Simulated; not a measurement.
# CsVF3, a composed functional: a self-consistent calculation at fixed positions

Program: an electronic-structure code (development build), plane waves with its own PAW datasets. The cell is a known structure type with other elements put in, at an estimated volume. It was generated, and needn't be a real material.

## Input

Lengths are in Å, energies in eV and positions fractional. Keys for the starting density, mixing and convergence are left out.

```yaml
crystal:
  lattice:
    - [4.239051, 0.0, 0.0]
    - [0.0, 4.239051, 0.0]
    - [0.0, 0.0, 5.18265]
  atoms:
    - { symbol: Cs, position: [0.0, 0.0, 0.0] }
    - { symbol: V, position: [0.5, 0.5, 0.5677], spin: 2.0 }
    - { symbol: F, position: [0.5, 0.5, 0.2087] }
    - { symbol: F, position: [0.5, 0.0, 0.6919] }
    - { symbol: F, position: [0.0, 0.5, 0.6919] }
kpoints:
  mp_grid: { grid: [3, 3, 2], shift: [0, 0, 0] }
magnetization:
  spin_polarized: true
scf:
  occupations: { method: fermi_dirac }
hamiltonian:
  pseudopotentials: { kind: paw }
  xc: { preset: r2scan0, exx: 0.394 }
basis:
  ecutwfc: 500
```

## Result

The hybrid ran on the mesh above. Its free energy and density were then corrected to a 4×4×4 mesh, by adding the change that an r2SCAN run showed between the two meshes.

- Free energy: -11034.7346 eV per cell, -2206.9469 eV per atom (its zero depends on the PAW datasets)
- Valence electrons: 43
- k-points at the start of the run: 6
- Spin: collinear
- Total spin moment of the cell: about 3.0 μB

Electrons near each atom are the smooth valence density's integral over a sphere (radii in Å: Cs 1.40, V 1.40, F 0.96). The spheres may overlap, only waves up to 11 Å⁻¹ are summed, and the values aren't ionic charges. The spin moments are the program's own, from other spheres that don't overlap.

| Atom | Electrons | Spin moment, μB |
|---|---|---|
| Cs 1 | 6.75 | 0.00 |
| V 2 | 12.04 | 2.13 |
| F 3 | 6.81 | 0.04 |
| F 4 | 6.79 | 0.02 |
| F 5 | 6.79 | 0.02 |

Long-wave Fourier components of the smooth valence density, as its integral over the cell times exp(-iG·r), in electrons:

| h k l | d, Å | Re | Im |
|---|---|---|---|
| 0 0 1 | 5.183 | -6.75 | 10.3 |
| 0 1 0 | 4.239 | -11.3 | 0.00 |
| 1 0 0 | 4.239 | -11.3 | 0.00 |
| 0 1 1 | 3.281 | 10.1 | 2.04 |
| 0 1 -1 | 3.281 | 10.1 | -2.04 |
| 1 0 1 | 3.281 | 10.1 | 2.04 |
| 1 0 -1 | 3.281 | 10.1 | -2.04 |
| 1 1 0 | 2.998 | 5.78 | 0.00 |
| 1 -1 0 | 2.998 | 5.78 | 0.00 |
| 1 1 1 | 2.595 | 0.12 | -11.4 |
| 1 1 -1 | 2.595 | 0.12 | 11.4 |
| 1 -1 1 | 2.595 | 0.12 | -11.4 |
| 1 -1 -1 | 2.595 | 0.12 | 11.4 |
| 0 0 2 | 2.591 | -5.00 | -15.1 |

This state isn't known to be the ground state. A hybrid can settle in a wrong state on a partly filled d or f shell, so these values are doubtful.
